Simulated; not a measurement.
# Ti2As2, r2SCAN: a self-consistent calculation at fixed positions

Program: an electronic-structure code (development build), plane waves with its own PAW datasets. The cell is a known structure type with other elements put in, at an estimated volume. It was generated, and needn't be a real material.

## Input

Lengths are in Å, energies in eV and positions fractional. Keys for the starting density, mixing and convergence are left out.

```yaml
crystal:
  lattice:
    - [5.27673233, 2.63836616, 2.63836616]
    - [2.63836616, 5.27673233, 2.63836616]
    - [2.63836616, 2.63836616, 5.27673233]
  atoms:
    - { symbol: Ti, position: [0.0, 0.0, 0.0], spin: 1.0 }
    - { symbol: Ti, position: [0.5, 0.5, 0.5], spin: -1.0 }
    - { symbol: As, position: [0.25, 0.25, 0.25] }
    - { symbol: As, position: [0.75, 0.75, 0.75] }
kpoints:
  mp_grid: { grid: [6, 6, 6], shift: [0.5, 0.5, 0.5] }
magnetization:
  spin_polarized: true
scf:
  occupations: { method: fermi_dirac, width: 0.0918 }
hamiltonian:
  pseudopotentials: { kind: paw }
  xc: r2scan
basis:
  ecutwfc: 500
```

## Result

- Free energy: -14741.7475 eV per cell, -3685.4369 eV per atom (its zero depends on the PAW datasets)
- Energy extrapolated to zero smearing: -14741.7115 eV per cell
- Valence electrons: 54
- k-points at the start of the run: 28
- Spin: collinear
- Total spin moment of the cell: about 0.0 μB

Electrons near each atom are the smooth valence density's integral over a sphere (radii in Å: Ti 1.40, As 1.40). The spheres may overlap, only waves up to 11 Å⁻¹ are summed, and the values aren't ionic charges. The spin moments are the program's own, from other spheres that don't overlap.

| Atom | Electrons | Spin moment, μB |
|---|---|---|
| Ti 1 | 10.79 | 0.45 |
| Ti 2 | 10.79 | -0.45 |
| As 3 | 14.39 | 0.00 |
| As 4 | 14.39 | 0.00 |

Long-wave Fourier components of the smooth valence density, as the integral over the cell of the density times exp(-iG·r), in electrons:

| h k l | d, Å | Re | Im |
|---|---|---|---|
| 0 1 1 | 3.046 | -5.78 | 0.00 |
| 1 0 1 | 3.046 | -5.78 | 0.00 |
| 1 1 0 | 3.046 | -5.78 | 0.00 |
| 2 2 2 | 3.046 | -5.79 | 0.00 |
| 1 1 2 | 2.638 | 31.3 | 0.00 |
| 1 2 1 | 2.638 | 31.3 | 0.00 |
| 2 1 1 | 2.638 | 31.3 | 0.00 |
| 0 1 -1 | 1.866 | 22.0 | 0.00 |
| 1 0 -1 | 1.866 | 22.0 | 0.00 |
| 1 -1 0 | 1.866 | 22.0 | 0.00 |
| 3 2 3 | 1.866 | 22.0 | 0.00 |
| 3 3 2 | 1.866 | 22.0 | 0.00 |
| 2 3 3 | 1.866 | 22.0 | 0.00 |
| 0 0 2 | 1.591 | -4.07 | 0.00 |

This state isn't known to be the ground state.
